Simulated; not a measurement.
# Ag2In4, PBE: a self-consistent calculation at fixed positions

Program: an electronic-structure code (development build), plane waves with its own PAW datasets. The cell is strained, with displaced atoms. It was generated, and needn't be a real material.

## Input

Lengths are in Å, energies in eV and positions fractional. Keys for the starting density, mixing and convergence are left out.

```yaml
crystal:
  lattice:
    - [0.000595, 0.027604, 5.477175]
    - [3.38079, -3.371522, 2.722035]
    - [3.398559, 3.389886, -2.721305]
  atoms:
    - { symbol: Ag, position: [0.282037, 0.9994, 0.03678] }
    - { symbol: Ag, position: [0.751531, 0.990564, 0.985013] }
    - { symbol: In, position: [0.642789, 0.531784, 0.833303] }
    - { symbol: In, position: [0.168648, 0.172562, 0.500318] }
    - { symbol: In, position: [0.34463, 0.497904, 0.177881] }
    - { symbol: In, position: [0.837644, 0.843796, 0.500518] }
kpoints:
  mp_grid: { grid: [4, 4, 4], shift: [0.5, 0.5, 0.5] }
magnetization:
  spin_polarized: false
scf:
  occupations: { method: fermi_dirac, width: 0.1218 }
  lower_state_search: "off"
hamiltonian:
  pseudopotentials: { kind: paw }
  xc: pbe
basis:
  ecutwfc: 420
```

## Result

- Free energy: -37572.1448 eV per cell, -6262.0241 eV per atom (its zero depends on the PAW datasets)
- Energy extrapolated to zero smearing: -37572.0826 eV per cell
- Valence electrons: 90
- k-points at the start of the run: 32
- Spin: not polarised

Electrons near each atom are the smooth valence density's integral over a sphere (radii in Å: Ag 1.40, In 1.40). The spheres may overlap, only waves up to 11 Å⁻¹ are summed, and the values aren't ionic charges.

| Atom | Electrons |
|---|---|
| Ag 1 | 18.27 |
| Ag 2 | 18.25 |
| In 3 | 11.48 |
| In 4 | 11.46 |
| In 5 | 11.46 |
| In 6 | 11.48 |

Long-wave Fourier components of the smooth valence density, as its integral over the cell times exp(-iG·r), in electrons:

| h k l | d, Å | Re | Im |
|---|---|---|---|
| 0 0 1 | 4.810 | 20.6 | -2.44 |
| 0 1 0 | 4.784 | 22.1 | 2.36 |
| 1 0 0 | 4.284 | -4.58 | -0.33 |
| 1 1 0 | 4.261 | -3.34 | 0.42 |
| 1 0 -1 | 4.260 | 0.64 | 0.71 |
| 1 1 -1 | 4.242 | 0.31 | -0.45 |
| 0 1 -1 | 3.394 | 12.3 | 3.50 |
| 0 1 1 | 3.390 | 9.06 | 0.67 |
| 2 1 -1 | 2.739 | 4.28 | 1.67 |
| 1 0 1 | 2.670 | -26.0 | 1.12 |
| 1 1 1 | 2.663 | 13.4 | -0.74 |
| 1 -1 0 | 2.660 | 20.9 | 1.85 |
| 1 -1 -1 | 2.654 | -15.7 | -1.36 |
| 1 0 -2 | 2.652 | 25.2 | 1.53 |

This state isn't known to be the ground state.
